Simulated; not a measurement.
# Y4H8, r2SCAN: a self-consistent calculation at fixed positions

Program: an electronic-structure code (development build), plane waves with its own PAW datasets. The cell is a known structure type with other elements put in, then strained and with its atoms displaced. It was generated, and needn't be a real material.

## Input

Lengths are in Å, energies in eV and positions fractional. Keys for the starting density, mixing and convergence are left out.

```yaml
crystal:
  lattice:
    - [6.062351, -0.016379, -0.107601]
    - [-0.00983, 3.547491, -0.046011]
    - [-0.122157, -0.087035, 7.027111]
  atoms:
    - { symbol: "Y", position: [0.247496, 0.114749, 0.904261] }
    - { symbol: "Y", position: [0.226692, 0.765672, 0.371506] }
    - { symbol: "Y", position: [0.717256, 0.295797, 0.598867] }
    - { symbol: "Y", position: [0.719986, 0.746544, 0.077683] }
    - { symbol: H, position: [0.62187, 0.266759, 0.959481] }
    - { symbol: H, position: [0.917229, 0.760405, 0.470247] }
    - { symbol: H, position: [0.134068, 0.202825, 0.536804] }
    - { symbol: H, position: [0.369065, 0.691913, 0.083943] }
    - { symbol: H, position: [0.997646, 0.239143, 0.171261] }
    - { symbol: H, position: [0.490922, 0.738772, 0.623159] }
    - { symbol: H, position: [0.508691, 0.248522, 0.323355] }
    - { symbol: H, position: [0.031749, 0.716643, 0.86959] }
kpoints:
  mp_grid: { grid: [3, 5, 3], shift: [0.5, 0.0, 0.0] }
magnetization:
  spin_polarized: false
scf:
  occupations: { method: gaussian, width: 0.0101 }
  lower_state_search: "off"
hamiltonian:
  pseudopotentials: { kind: paw }
  xc: r2scan
basis:
  ecutwfc: 500
```

## Result

- Free energy: -15571.5693 eV per cell, -1297.6308 eV per atom (its zero depends on the PAW datasets)
- Energy extrapolated to zero smearing: -15571.5690 eV per cell
- Valence electrons: 52
- k-points at the start of the run: 23
- Spin: not polarised

Electrons near each atom are the smooth valence density's integral over a sphere (radii in Å: Y 1.40, H 0.66). The spheres may overlap, only waves up to 11 Å⁻¹ are summed, and the values aren't ionic charges.

| Atom | Electrons |
|---|---|
| Y 1 | 8.92 |
| Y 2 | 8.91 |
| Y 3 | 8.82 |
| Y 4 | 8.92 |
| H 5 | 0.72 |
| H 6 | 0.69 |
| H 7 | 0.67 |
| H 8 | 0.72 |
| H 9 | 0.62 |
| H 10 | 0.66 |
| H 11 | 0.63 |
| H 12 | 0.68 |

Long-wave Fourier components of the smooth valence density, as the integral over the cell of the density times exp(-iG·r), in electrons:

| h k l | d, Å | Re | Im |
|---|---|---|---|
| 0 0 1 | 7.022 | 1.78 | -0.89 |
| 1 0 0 | 6.059 | -1.95 | -0.67 |
| 1 0 -1 | 4.670 | 0.93 | 0.40 |
| 1 0 1 | 4.510 | -3.13 | -1.15 |
| 0 1 0 | 3.547 | 3.16 | 2.50 |
| 0 0 2 | 3.511 | 9.35 | 0.69 |
| 0 1 -1 | 3.199 | -6.62 | 1.13 |
| 0 1 1 | 3.134 | 13.6 | 3.16 |
| 1 0 -2 | 3.085 | -19.4 | -0.29 |
| 1 -1 0 | 3.069 | -0.95 | -7.06 |
| 1 1 0 | 3.053 | 2.75 | -5.04 |
| 2 0 0 | 3.030 | -16.8 | -6.19 |
| 1 0 2 | 2.993 | 17.5 | 5.99 |
| 1 1 -1 | 2.841 | -14.4 | -2.77 |

This state isn't known to be the ground state.
